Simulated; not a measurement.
# Li2P2H4O4, RPBE: a self-consistent calculation at fixed positions

Program: an electronic-structure code (development build), plane waves with its own PAW datasets. The cell is a known structure type with other elements put in, at an estimated volume, with no exact symmetry. It was generated, and needn't be a real material.

## Input

Lengths are in Å, energies in eV and positions fractional. Keys for the starting density, mixing and convergence are left out.

```yaml
crystal:
  lattice:
    - [-0.28257167, 5.35295826, 0.01010271]
    - [4.82428076, -2.9253784, 0.02250163]
    - [2.01572549, -0.12090041, -6.28736625]
  atoms:
    - { symbol: Li, position: [0.236945, 0.990772, 0.015861] }
    - { symbol: Li, position: [0.779046, 0.002247, 0.996109] }
    - { symbol: P, position: [0.803851, 0.610081, 0.727181] }
    - { symbol: P, position: [0.163823, 0.375177, 0.277131] }
    - { symbol: H, position: [0.665579, 0.720967, 0.566327] }
    - { symbol: H, position: [0.948379, 0.269, 0.410123] }
    - { symbol: H, position: [0.354507, 0.314624, 0.421401] }
    - { symbol: H, position: [0.028013, 0.690094, 0.582153] }
    - { symbol: O, position: [0.913848, 0.830511, 0.867546] }
    - { symbol: O, position: [0.08043, 0.154005, 0.131367] }
    - { symbol: O, position: [0.635565, 0.288522, 0.860987] }
    - { symbol: O, position: [0.387274, 0.741676, 0.142437] }
kpoints:
  mp_grid: { grid: [4, 4, 3], shift: [0.0, 0.5, 0.5] }
magnetization:
  spin_polarized: false
scf:
  occupations: { method: fermi_dirac }
  lower_state_search: "off"
hamiltonian:
  pseudopotentials: { kind: paw }
  xc: rpbe
basis:
  ecutwfc: 420
```

## Result

- Free energy: -4274.1454 eV per cell, -356.1788 eV per atom (its zero depends on the PAW datasets)
- Energy extrapolated to zero smearing: -4274.1454 eV per cell
- Valence electrons: 44
- k-points at the start of the run: 24
- Spin: not polarised

Electrons near each atom are the smooth valence density's integral over a sphere (radii in Å: Li 1.40, P 1.39, H 0.66, O 0.95). The spheres may overlap, only waves up to 11 Å⁻¹ are summed, and the values aren't ionic charges.

| Atom | Electrons |
|---|---|
| Li 1 | 4.03 |
| Li 2 | 4.39 |
| P 3 | 7.56 |
| P 4 | 6.58 |
| H 5 | 0.74 |
| H 6 | 0.93 |
| H 7 | 0.73 |
| H 8 | 0.84 |
| O 9 | 5.86 |
| O 10 | 5.82 |
| O 11 | 5.91 |
| O 12 | 5.73 |

Long-wave Fourier components of the smooth valence density, as its integral over the cell times exp(-iG·r), in electrons:

| h k l | d, Å | Re | Im |
|---|---|---|---|
| 0 0 1 | 6.299 | 15.8 | -0.29 |
| 1 -1 0 | 4.788 | 6.40 | -0.29 |
| 0 1 0 | 4.451 | 3.53 | 0.41 |
| 1 0 0 | 4.385 | 5.33 | 1.08 |
| 0 1 1 | 4.287 | 4.93 | -1.15 |
| 1 -1 -1 | 4.155 | -13.9 | -0.80 |
| 1 0 1 | 3.868 | -13.3 | 0.40 |
| 1 -1 1 | 3.541 | 15.7 | -0.28 |
| 1 0 -1 | 3.379 | 14.1 | 0.21 |
| 0 1 -1 | 3.212 | 9.98 | 1.47 |
| 0 0 2 | 3.150 | -0.67 | -0.06 |
| 0 1 2 | 3.033 | 9.41 | -1.47 |
| 1 -1 -2 | 2.856 | -8.43 | -0.14 |
| 1 -2 -1 | 2.782 | -1.37 | 0.36 |

This state isn't known to be the ground state.
